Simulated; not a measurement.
# TmPd, r2SCAN: a self-consistent calculation at fixed positions

Program: an electronic-structure code (development build), plane waves with its own PAW datasets. The cell is a known structure type with other elements put in, at an estimated volume. It was generated, and needn't be a real material.

## Input

Lengths are in Å, energies in eV and positions fractional. Keys for the starting density, mixing and convergence are left out.

```yaml
crystal:
  lattice:
    - [3.361631, 0.0, 0.0]
    - [0.0, 3.361631, 0.0]
    - [0.0, 0.0, 3.361631]
  atoms:
    - { symbol: Tm, position: [0.5, 0.5, 0.5] }
    - { symbol: Pd, position: [0.0, 0.0, 0.0] }
kpoints:
  mp_grid: { grid: [5, 5, 5], shift: [0.5, 0.5, 0.5] }
magnetization:
  spin_polarized: false
scf:
  occupations: { method: fermi_dirac, width: 0.0275 }
  lower_state_search: standard
hamiltonian:
  pseudopotentials: { kind: paw }
  xc: r2scan
basis:
  ecutwfc: 500
```

## Result

- Free energy: -19909.0213 eV per cell, -9954.5107 eV per atom (its zero depends on the PAW datasets)
- Energy extrapolated to zero smearing: -19908.9900 eV per cell
- Valence electrons: 41
- k-points at the start of the run: 63 (the crystal's symmetry wasn't imposed)
- Spin: not polarised

Electrons near each atom are the smooth valence density's integral over a sphere (radii in Å: Tm 1.40, Pd 1.40). The spheres may overlap, only waves up to 11 Å⁻¹ are summed, and the values aren't ionic charges.

| Atom | Electrons |
|---|---|
| Tm 1 | 21.01 |
| Pd 2 | 17.48 |

Long-wave Fourier components of the smooth valence density, as its integral over the cell times exp(-iG·r), in electrons:

| h k l | d, Å | Re | Im |
|---|---|---|---|
| 0 0 1 | 3.362 | -4.04 | 0.00 |
| 0 1 0 | 3.362 | -4.04 | 0.00 |
| 1 0 0 | 3.362 | -4.04 | 0.00 |
| 0 1 1 | 2.377 | 22.8 | 0.00 |
| 0 1 -1 | 2.377 | 22.8 | 0.00 |
| 1 0 1 | 2.377 | 22.8 | 0.00 |
| 1 0 -1 | 2.377 | 22.8 | 0.00 |
| 1 1 0 | 2.377 | 22.8 | 0.00 |
| 1 -1 0 | 2.377 | 22.8 | 0.00 |
| 1 1 1 | 1.941 | -4.34 | 0.00 |
| 1 1 -1 | 1.941 | -4.34 | 0.00 |
| 1 -1 1 | 1.941 | -4.34 | 0.00 |
| 1 -1 -1 | 1.941 | -4.34 | 0.00 |
| 0 0 2 | 1.681 | 15.0 | 0.00 |

This state isn't known to be the ground state.
